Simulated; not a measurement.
# OsBr2, a composed functional: a self-consistent calculation at fixed positions

Program: an electronic-structure code (development build), plane waves with its own PAW datasets. The cell is a known structure type with other elements put in, then strained and with its atoms displaced. It was generated, and needn't be a real material.

## Input

Lengths are in Å, energies in eV and positions fractional. Keys for the starting density, mixing and convergence are left out.

```yaml
crystal:
  lattice:
    - [3.978669, -0.063169, 0.02038]
    - [-2.04404, 3.405979, 0.005765]
    - [0.06893, -2.220251, 6.378047]
  atoms:
    - { symbol: Os, position: [0.018115, 0.001783, 0.005107] }
    - { symbol: Br, position: [0.246238, 0.501787, 0.742268] }
    - { symbol: Br, position: [0.731039, 0.484689, 0.244244] }
kpoints:
  mp_grid: { grid: [5, 6, 3], shift: [0.5, 0.0, 0.5] }
magnetization:
  spin_polarized: false
scf:
  occupations: { method: fermi_dirac }
  lower_state_search: "off"
hamiltonian:
  pseudopotentials: { kind: paw }
  xc: { exchange: r2scan, correlation: pbe }
basis:
  ecutwfc: 500
```

## Result

- Free energy: -16978.6863 eV per cell, -5659.5621 eV per atom (its zero depends on the PAW datasets)
- Energy extrapolated to zero smearing: -16978.6857 eV per cell
- Valence electrons: 30
- k-points at the start of the run: 46
- Spin: not polarised

Electrons near each atom are the smooth valence density's integral over a sphere (radii in Å: Os 1.40, Br 1.40). The spheres may overlap, only waves up to 11 Å⁻¹ are summed, and the values aren't ionic charges.

| Atom | Electrons |
|---|---|
| Os 1 | 14.32 |
| Br 2 | 6.04 |
| Br 3 | 6.07 |

Long-wave Fourier components of the smooth valence density, as its integral over the cell times exp(-iG·r), in electrons:

| h k l | d, Å | Re | Im |
|---|---|---|---|
| 0 0 1 | 6.388 | 13.8 | -0.42 |
| 1 -1 0 | 3.417 | 10.1 | -1.03 |
| 1 0 0 | 3.335 | 9.60 | -1.17 |
| 0 1 -1 | 3.317 | 10.3 | 0.22 |
| 1 -1 1 | 3.271 | 3.23 | -1.83 |
| 0 0 2 | 3.194 | 3.39 | -1.19 |
| 0 1 0 | 3.191 | 3.36 | -0.39 |
| 1 0 -1 | 3.173 | 3.34 | -0.98 |
| 1 -1 -1 | 2.808 | 13.3 | -0.66 |
| 1 0 1 | 2.779 | 13.0 | -0.71 |
| 0 1 -2 | 2.746 | 12.8 | 0.26 |
| 1 -1 2 | 2.580 | 7.62 | -1.31 |
| 0 1 1 | 2.544 | 7.34 | -0.36 |
| 1 0 -2 | 2.518 | 7.64 | -0.37 |

This state isn't known to be the ground state.
